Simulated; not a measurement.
# Sn2S2Ni5Sr2O4, r2SCAN: a self-consistent calculation at fixed positions

Program: an electronic-structure code (development build), plane waves with its own PAW datasets. The cell is a stack of two films. It was generated, and needn't be a real material.

## Input

Lengths are in Å, energies in eV and positions fractional. Keys for the starting density, mixing and convergence are left out.

```yaml
crystal:
  lattice:
    - [5.133584, 0.006613, 0.046404]
    - [-0.535696, -8.092803, -0.165511]
    - [0.052578, 0.122167, 6.257322]
  atoms:
    - { symbol: Sn, position: [0.42373, 0.593176, 0.326594] }
    - { symbol: S, position: [0.851933, 0.881409, 0.324614] }
    - { symbol: S, position: [0.00302, 0.320754, 0.323464] }
    - { symbol: Sn, position: [0.424673, 0.095187, 0.33074] }
    - { symbol: Ni, position: [0.930923, 0.596076, 0.3288] }
    - { symbol: Ni, position: [0.678636, 0.345303, 0.115686] }
    - { symbol: Ni, position: [0.176881, 0.851983, 0.109129] }
    - { symbol: Sr, position: [0.552019, 0.424487, 0.723058] }
    - { symbol: Sr, position: [0.111301, 0.748139, 0.650544] }
    - { symbol: Ni, position: [0.673508, 0.958195, 0.606246] }
    - { symbol: Ni, position: [0.98999, 0.235945, 0.775881] }
    - { symbol: O, position: [0.732413, 0.189054, 0.555859] }
    - { symbol: O, position: [0.954882, 0.00443, 0.823344] }
    - { symbol: O, position: [0.636097, 0.735956, 0.653734] }
    - { symbol: O, position: [0.04913, 0.456715, 0.715166] }
kpoints:
  mp_grid: { grid: [4, 3, 3], shift: [0.5, 0.0, 0.0] }
magnetization:
  spin_polarized: false
scf:
  occupations: { method: methfessel_paxton, width: 0.0178 }
  lower_state_search: "off"
hamiltonian:
  pseudopotentials: { kind: paw }
  xc: r2scan
basis:
  ecutwfc: 500
```

## Result

- Free energy: -52495.4712 eV per cell, -3499.6981 eV per atom (its zero depends on the PAW datasets)
- Energy extrapolated to zero smearing: -52495.4711 eV per cell
- Valence electrons: 174
- k-points at the start of the run: 18
- Spin: not polarised

Electrons near each atom are the smooth valence density's integral over a sphere (radii in Å: Sn 1.40, S 1.32, Ni 1.38, Sr 1.40, O 0.95). The spheres may overlap, only waves up to 11 Å⁻¹ are summed, and the values aren't ionic charges.

| Atom | Electrons |
|---|---|
| Sn 1 | 12.29 |
| S 2 | 5.64 |
| S 3 | 5.30 |
| Sn 4 | 12.22 |
| Ni 5 | 17.80 |
| Ni 6 | 17.60 |
| Ni 7 | 17.45 |
| Sr 8 | 8.18 |
| Sr 9 | 8.32 |
| Ni 10 | 18.47 |
| Ni 11 | 18.00 |
| O 12 | 5.70 |
| O 13 | 5.58 |
| O 14 | 5.65 |
| O 15 | 5.65 |

Long-wave Fourier components of the smooth valence density, as its integral over the cell times exp(-iG·r), in electrons:

| h k l | d, Å | Re | Im |
|---|---|---|---|
| 0 1 0 | 8.087 | 0.06 | -1.13 |
| 0 0 1 | 6.253 | -21.9 | -8.07 |
| 1 0 0 | 5.122 | 15.9 | 22.6 |
| 0 1 -1 | 5.044 | -18.5 | -26.7 |
| 0 1 1 | 4.855 | 13.2 | 3.85 |
| 1 -1 0 | 4.464 | -23.4 | -6.55 |
| 1 1 0 | 4.202 | 16.1 | 0.38 |
| 0 2 0 | 4.044 | -2.44 | 10.6 |
| 1 0 1 | 3.991 | -2.81 | -1.39 |
| 1 0 -1 | 3.934 | 21.1 | -27.6 |
| 1 -1 1 | 3.694 | -46.2 | -8.49 |
| 1 -1 -1 | 3.575 | 48.4 | -38.2 |
| 1 1 -1 | 3.501 | 32.1 | -15.8 |
| 1 1 1 | 3.474 | 39.3 | -20.3 |

This state isn't known to be the ground state.
